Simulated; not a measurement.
# Ir4B4Cu4, PBE: a self-consistent calculation at fixed positions

Program: an electronic-structure code (development build), plane waves with its own PAW datasets. The cell is disordered. It was generated, and needn't be a real material.

## Input

Lengths are in Å, energies in eV and positions fractional. Keys for the starting density, mixing and convergence are left out.

```yaml
crystal:
  lattice:
    - [5.559816, -0.740956, 0.069827]
    - [-0.204753, 4.812838, 0.654218]
    - [-0.740471, 1.433084, 5.763177]
  atoms:
    - { symbol: Ir, position: [0.300969, 0.615578, 0.589463] }
    - { symbol: Ir, position: [0.847815, 0.931629, 0.088351] }
    - { symbol: Ir, position: [0.402309, 0.079754, 0.714857] }
    - { symbol: Ir, position: [0.829119, 0.353039, 0.662642] }
    - { symbol: B, position: [0.671677, 0.190574, 0.239627] }
    - { symbol: B, position: [0.351607, 0.23751, 0.318677] }
    - { symbol: B, position: [0.689944, 0.756252, 0.675589] }
    - { symbol: B, position: [0.156318, 0.271299, 0.922286] }
    - { symbol: Cu, position: [0.024923, 0.429672, 0.292353] }
    - { symbol: Cu, position: [0.047078, 0.703589, 0.862441] }
    - { symbol: Cu, position: [0.499376, 0.572577, 0.001107] }
    - { symbol: Cu, position: [0.353661, 0.909812, 0.156013] }
kpoints:
  mp_grid: { grid: [3, 4, 3], shift: [0.0, 0.0, 0.0] }
magnetization:
  spin_polarized: false
scf:
  occupations: { method: fermi_dirac }
  lower_state_search: "off"
hamiltonian:
  pseudopotentials: { kind: paw }
  xc: pbe
basis:
  ecutwfc: 420
```

## Result

- Free energy: -74858.6355 eV per cell, -6238.2196 eV per atom (its zero depends on the PAW datasets)
- Energy extrapolated to zero smearing: -74858.5104 eV per cell
- Valence electrons: 156
- k-points at the start of the run: 19
- Spin: not polarised

Electrons near each atom are the smooth valence density's integral over a sphere (radii in Å: Ir 1.40, B 1.15, Cu 1.40). The spheres may overlap, only waves up to 11 Å⁻¹ are summed, and the values aren't ionic charges.

| Atom | Electrons |
|---|---|
| Ir 1 | 16.29 |
| Ir 2 | 16.01 |
| Ir 3 | 16.25 |
| Ir 4 | 16.09 |
| B 5 | 2.66 |
| B 6 | 2.70 |
| B 7 | 2.62 |
| B 8 | 2.93 |
| Cu 9 | 18.96 |
| Cu 10 | 19.18 |
| Cu 11 | 19.20 |
| Cu 12 | 19.10 |

Long-wave Fourier components of the smooth valence density, as its integral over the cell times exp(-iG·r), in electrons:

| h k l | d, Å | Re | Im |
|---|---|---|---|
| 0 0 1 | 5.535 | 23.4 | 6.92 |
| 1 0 0 | 5.506 | 2.73 | -18.8 |
| 0 1 0 | 4.475 | -14.3 | 18.5 |
| 0 1 1 | 4.311 | 10.4 | 17.8 |
| 1 0 -1 | 4.083 | -4.87 | 7.92 |
| 1 -1 -1 | 3.761 | 2.40 | -4.26 |
| 1 0 1 | 3.746 | -6.65 | -0.91 |
| 1 -1 0 | 3.714 | -31.3 | 2.19 |
| 1 1 0 | 3.273 | -0.07 | -5.07 |
| 1 1 1 | 3.118 | -2.84 | 15.3 |
| 0 1 -1 | 2.997 | 12.5 | 29.8 |
| 0 1 2 | 2.852 | -10.2 | -2.44 |
| 0 0 2 | 2.767 | -11.9 | -19.9 |
| 2 0 0 | 2.753 | 20.8 | 29.9 |

This state isn't known to be the ground state.
